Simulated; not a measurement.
# La2F2O2, r2SCAN: a self-consistent calculation at fixed positions

Program: an electronic-structure code (development build), plane waves with its own PAW datasets. The cell is strained, with displaced atoms. It was generated, and needn't be a real material.

## Input

Lengths are in Å, energies in eV and positions fractional. Keys for the starting density, mixing and convergence are left out.

```yaml
crystal:
  lattice:
    - [4.18081, 0.004207, -0.040037]
    - [0.004207, 4.12717, -0.021481]
    - [-0.057139, -0.030657, 5.962767]
  atoms:
    - { symbol: La, position: [0.529601, 0.011952, 0.812753] }
    - { symbol: La, position: [0.019851, 0.538898, 0.222789] }
    - { symbol: F, position: [0.020058, 0.054948, 0.510641] }
    - { symbol: F, position: [0.493355, 0.491829, 0.510648] }
    - { symbol: O, position: [0.042836, 0.967922, 0.014478] }
    - { symbol: O, position: [0.478126, 0.458448, 0.006546] }
kpoints:
  mp_grid: { grid: [4, 4, 3], shift: [0.5, 0.5, 0.0] }
magnetization:
  spin_polarized: false
scf:
  occupations: { method: fermi_dirac }
  lower_state_search: "off"
hamiltonian:
  pseudopotentials: { kind: paw }
  xc: r2scan
basis:
  ecutwfc: 500
```

## Result

- Free energy: -15299.2210 eV per cell, -2549.8702 eV per atom (its zero depends on the PAW datasets)
- Energy extrapolated to zero smearing: -15299.2210 eV per cell
- Valence electrons: 48
- k-points at the start of the run: 24
- Spin: not polarised

Electrons near each atom are the smooth valence density's integral over a sphere (radii in Å: La 1.40, F 0.96, O 0.95). The spheres may overlap, only waves up to 11 Å⁻¹ are summed, and the values aren't ionic charges.

| Atom | Electrons |
|---|---|
| La 1 | 8.23 |
| La 2 | 8.22 |
| F 3 | 6.72 |
| F 4 | 6.72 |
| O 5 | 5.75 |
| O 6 | 5.75 |

Long-wave Fourier components of the smooth valence density, as its integral over the cell times exp(-iG·r), in electrons:

| h k l | d, Å | Re | Im |
|---|---|---|---|
| 0 0 1 | 5.962 | 2.63 | -0.36 |
| 1 0 0 | 4.180 | -0.13 | -2.86 |
| 0 1 0 | 4.127 | -0.13 | -1.77 |
| 1 0 -1 | 3.454 | 0.39 | 8.91 |
| 0 1 -1 | 3.410 | -0.20 | -6.87 |
| 1 0 1 | 3.392 | -2.62 | -10.2 |
| 0 1 1 | 3.377 | 3.08 | 10.9 |
| 0 0 2 | 2.981 | 13.5 | -1.19 |
| 1 1 0 | 2.940 | 11.8 | 1.91 |
| 1 -1 0 | 2.934 | 11.7 | -1.53 |
| 1 1 -1 | 2.659 | -3.90 | 3.57 |
| 1 -1 -1 | 2.639 | -2.98 | -3.79 |
| 1 -1 1 | 2.626 | -5.01 | -3.05 |
| 1 1 1 | 2.615 | -2.79 | 3.88 |

This state isn't known to be the ground state.
